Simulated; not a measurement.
# N4H8MnCl2, a composed functional: a self-consistent calculation at fixed positions

Program: an electronic-structure code (development build), plane waves with its own PAW datasets. The cell is strained, with displaced atoms. It was generated, and needn't be a real material.

## Input

Lengths are in Å, energies in eV and positions fractional. Keys for the starting density, mixing and convergence are left out.

```yaml
crystal:
  lattice:
    - [4.544227, 4.003799, 0.005547]
    - [4.533923, -3.992119, 0.002113]
    - [1.142729, -0.000298, -4.128052]
  atoms:
    - { symbol: "N", position: [0.252229, 0.848956, 0.604135] }
    - { symbol: "N", position: [0.149213, 0.74322, 0.371613] }
    - { symbol: "N", position: [0.756594, 0.131034, 0.398477] }
    - { symbol: "N", position: [0.834552, 0.236018, 0.639271] }
    - { symbol: H, position: [0.316848, 0.991167, 0.469613] }
    - { symbol: H, position: [0.019504, 0.668336, 0.518024] }
    - { symbol: H, position: [0.691996, 0.992094, 0.52843] }
    - { symbol: H, position: [0.000633, 0.328269, 0.475104] }
    - { symbol: Mn, position: [0.016582, 0.014528, 0.97426] }
    - { symbol: Cl, position: [0.25532, 0.274424, 0.004061] }
    - { symbol: Cl, position: [0.714974, 0.739223, 0.976159] }
    - { symbol: H, position: [0.367942, 0.746462, 0.713375] }
    - { symbol: H, position: [0.275028, 0.629479, 0.303029] }
    - { symbol: H, position: [0.640554, 0.2846, 0.288289] }
    - { symbol: H, position: [0.711139, 0.368246, 0.722129] }
kpoints:
  mp_grid: { grid: [3, 3, 4], shift: [0.5, 0.0, 0.5] }
magnetization:
  spin_polarized: false
scf:
  occupations: { method: fermi_dirac }
  lower_state_search: "off"
hamiltonian:
  pseudopotentials: { kind: paw }
  xc: { exchange: r2scan, correlation: pbe }
basis:
  ecutwfc: 500
```

## Result

- Free energy: -7741.2667 eV per cell, -516.0844 eV per atom (its zero depends on the PAW datasets)
- Energy extrapolated to zero smearing: -7741.1522 eV per cell
- Valence electrons: 57
- k-points at the start of the run: 18
- Spin: not polarised

Electrons near each atom are the smooth valence density's integral over a sphere (radii in Å: N 1.02, H 0.66, Mn 1.40, Cl 1.28). The spheres may overlap, only waves up to 11 Å⁻¹ are summed, and the values aren't ionic charges.

| Atom | Electrons |
|---|---|
| N 1 | 5.41 |
| N 2 | 5.39 |
| N 3 | 5.33 |
| N 4 | 5.22 |
| H 5 | 0.98 |
| H 6 | 1.00 |
| H 7 | 1.02 |
| H 8 | 0.67 |
| Mn 9 | 14.31 |
| Cl 10 | 6.28 |
| Cl 11 | 6.24 |
| H 12 | 0.99 |
| H 13 | 1.00 |
| H 14 | 0.72 |
| H 15 | 0.84 |

Long-wave Fourier components of the smooth valence density, as its integral over the cell times exp(-iG·r), in electrons:

| h k l | d, Å | Re | Im |
|---|---|---|---|
| 1 0 0 | 5.911 | 16.6 | -1.34 |
| 0 1 0 | 5.895 | 17.5 | -0.66 |
| 1 1 0 | 4.376 | 16.7 | -1.97 |
| 0 0 1 | 4.129 | 6.66 | 2.79 |
| 1 -1 0 | 3.998 | 5.80 | 1.79 |
| 1 0 1 | 3.711 | 5.68 | 0.16 |
| 0 1 1 | 3.710 | 7.08 | 0.49 |
| 1 1 1 | 3.504 | 1.61 | -1.52 |
| 1 0 -1 | 3.132 | 7.43 | -2.29 |
| 0 1 -1 | 3.128 | 4.69 | -3.45 |
| 2 0 0 | 2.955 | -6.61 | -3.48 |
| 0 2 0 | 2.947 | -5.11 | -2.05 |
| 1 -1 -1 | 2.873 | 25.4 | -1.34 |
| 1 -1 1 | 2.871 | 24.9 | 2.04 |

This state isn't known to be the ground state.
